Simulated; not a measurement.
# Cu6P2, PBE +U: a self-consistent calculation at fixed positions

Program: an electronic-structure code (development build), plane waves with its own PAW datasets. The cell matches entry 1528021 of the Crystallography Open Database, at 0.960 times its volume per atom.

## Input

Lengths are in Å, energies in eV and positions fractional. Keys for the starting density, mixing and convergence are left out.

```yaml
crystal:
  lattice:
    - [4.03721087, 0.0, 0.0]
    - [-2.01860544, 3.49633117, 0.0]
    - [0.0, 0.0, 7.08978429]
  atoms:
    - { symbol: Cu, position: [0.0, 0.0, 0.2] }
    - { symbol: Cu, position: [0.0, 0.0, 0.8] }
    - { symbol: P, position: [0.3333, 0.6667, 0.29] }
    - { symbol: P, position: [0.6667, 0.3333, 0.71] }
    - { symbol: Cu, position: [0.3333, 0.6667, 0.58] }
    - { symbol: Cu, position: [0.6667, 0.3333, 0.42] }
    - { symbol: Cu, position: [0.3333, 0.6667, 0.96] }
    - { symbol: Cu, position: [0.6667, 0.3333, 0.04] }
kpoints:
  mp_grid: { grid: [5, 5, 3], shift: [0.0, 0.0, 0.0] }
magnetization:
  spin_polarized: true
scf:
  occupations: { method: fermi_dirac, width: 0.0179 }
hamiltonian:
  pseudopotentials: { kind: paw }
  xc: pbe
  hubbard:
    projectors: all-electron-ortho-atomic
    sites: [{ species: Cu, l: d, u_eff: 3.92 }]
total_charge: -2
basis:
  ecutwfc: 420
```

## Result

- Free energy: -41227.5718 eV per cell, -5153.4465 eV per atom (its zero depends on the PAW datasets)
- Energy extrapolated to zero smearing: -41227.5701 eV per cell
- Valence electrons: 126
- k-points at the start of the run: 24
- Spin: collinear, with every site's spin moment under 0.01 μB

Electrons near each atom are the smooth valence density's integral over a sphere (radii in Å: Cu 1.40, P 1.39). The spheres may overlap, only waves up to 11 Å⁻¹ are summed, and the values aren't ionic charges.

| Atom | Electrons |
|---|---|
| Cu 1 | 18.98 |
| Cu 2 | 18.98 |
| P 3 | 5.31 |
| P 4 | 5.31 |
| Cu 5 | 19.28 |
| Cu 6 | 19.28 |
| Cu 7 | 19.04 |
| Cu 8 | 19.04 |

Long-wave Fourier components of the smooth valence density, as its integral over the cell times exp(-iG·r), in electrons:

| h k l | d, Å | Re | Im |
|---|---|---|---|
| 0 0 1 | 7.090 | 12.4 | 0.00 |
| 0 0 2 | 3.545 | 14.7 | 0.00 |
| 0 1 0 | 3.496 | -2.35 | 0.00 |
| 1 0 0 | 3.496 | -2.35 | 0.00 |
| 1 -1 0 | 3.496 | -2.38 | 0.00 |
| 0 1 1 | 3.136 | -7.12 | 0.00 |
| 0 1 -1 | 3.136 | 23.8 | 0.00 |
| 1 0 1 | 3.136 | 23.8 | 0.00 |
| 1 0 -1 | 3.136 | -7.12 | 0.00 |
| 1 -1 1 | 3.136 | -7.11 | 0.00 |
| 1 -1 -1 | 3.136 | 23.8 | 0.00 |
| 0 1 2 | 2.489 | -31.8 | 0.00 |
| 0 1 -2 | 2.489 | -46.6 | 0.00 |
| 1 0 2 | 2.489 | -46.6 | 0.00 |

This state isn't known to be the ground state.
